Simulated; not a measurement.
# P6Zn6Pr2, RPBE: a self-consistent calculation at fixed positions

Program: an electronic-structure code (development build), plane waves with its own PAW datasets. The cell matches entry 1521672 of the Crystallography Open Database, at 0.982 times its volume per atom.

## Input

Lengths are in Å, energies in eV and positions fractional. Keys for the starting density, mixing and convergence are left out.

```yaml
crystal:
  lattice:
    - [2.00648, 3.475325, 0.0]
    - [-2.00648, 3.475325, 0.0]
    - [0.0, 0.0, 19.818342]
  atoms:
    - { symbol: P, position: [0.3333, 0.3334, 0.587] }
    - { symbol: P, position: [0.6666, 0.6667, 0.087] }
    - { symbol: P, position: [0.3333, 0.3334, 0.913] }
    - { symbol: P, position: [0.6667, 0.6667, 0.413] }
    - { symbol: Zn, position: [0.3333, 0.3334, 0.1312] }
    - { symbol: Zn, position: [0.6666, 0.6667, 0.6312] }
    - { symbol: Zn, position: [0.3333, 0.3334, 0.3688] }
    - { symbol: Zn, position: [0.6667, 0.6667, 0.8688] }
    - { symbol: Zn, position: [0.3333, 0.3334, 0.75] }
    - { symbol: Zn, position: [0.6666, 0.6667, 0.25] }
    - { symbol: P, position: [0.3333, 0.3334, 0.25] }
    - { symbol: P, position: [0.6666, 0.6667, 0.75] }
    - { symbol: Pr, position: [0.0, 0.0, 0.0] }
    - { symbol: Pr, position: [0.0, 0.0, 0.5] }
kpoints:
  mp_grid: { grid: [5, 5, 1], shift: [0.0, 0.0, 0.5] }
magnetization:
  spin_polarized: false
scf:
  occupations: { method: gaussian, width: 0.0365 }
  lower_state_search: "off"
hamiltonian:
  pseudopotentials: { kind: paw }
  xc: rpbe
basis:
  ecutwfc: 420
```

## Result

- Free energy: -38396.3102 eV per cell, -2742.5936 eV per atom (its zero depends on the PAW datasets)
- Energy extrapolated to zero smearing: -38396.3007 eV per cell
- Valence electrons: 128
- k-points at the start of the run: 13
- Spin: not polarised

Electrons near each atom are the smooth valence density's integral over a sphere (radii in Å: P 1.39, Zn 1.40, Pr 1.40). The spheres may overlap, only waves up to 11 Å⁻¹ are summed, and the values aren't ionic charges.

| Atom | Electrons |
|---|---|
| P 1 | 4.67 |
| P 2 | 4.67 |
| P 3 | 4.67 |
| P 4 | 4.67 |
| Zn 5 | 11.33 |
| Zn 6 | 11.33 |
| Zn 7 | 11.33 |
| Zn 8 | 11.33 |
| Zn 9 | 11.42 |
| Zn 10 | 11.42 |
| P 11 | 4.80 |
| P 12 | 4.80 |
| Pr 13 | 10.44 |
| Pr 14 | 10.44 |

Long-wave Fourier components of the smooth valence density, as its integral over the cell times exp(-iG·r), in electrons:

| h k l | d, Å | Re | Im |
|---|---|---|---|
| 0 0 2 | 9.909 | -3.67 | 0.00 |
| 0 0 4 | 4.955 | -2.58 | 0.00 |
| 0 1 0 | 3.475 | -20.9 | 0.01 |
| 1 0 0 | 3.475 | -20.9 | -0.01 |
| 1 1 0 | 3.475 | -20.9 | 0.00 |
| 0 1 1 | 3.423 | -7.14 | 0.00 |
| 0 1 -1 | 3.423 | 7.14 | 0.00 |
| 1 0 1 | 3.423 | -7.14 | 0.00 |
| 1 0 -1 | 3.423 | 7.14 | 0.00 |
| 1 1 1 | 3.423 | 7.14 | 0.00 |
| 1 1 -1 | 3.423 | -7.14 | 0.00 |
| 0 0 6 | 3.303 | -9.98 | 0.00 |
| 0 1 2 | 3.280 | 22.8 | 0.00 |
| 0 1 -2 | 3.280 | 22.8 | 0.00 |

This state isn't known to be the ground state.
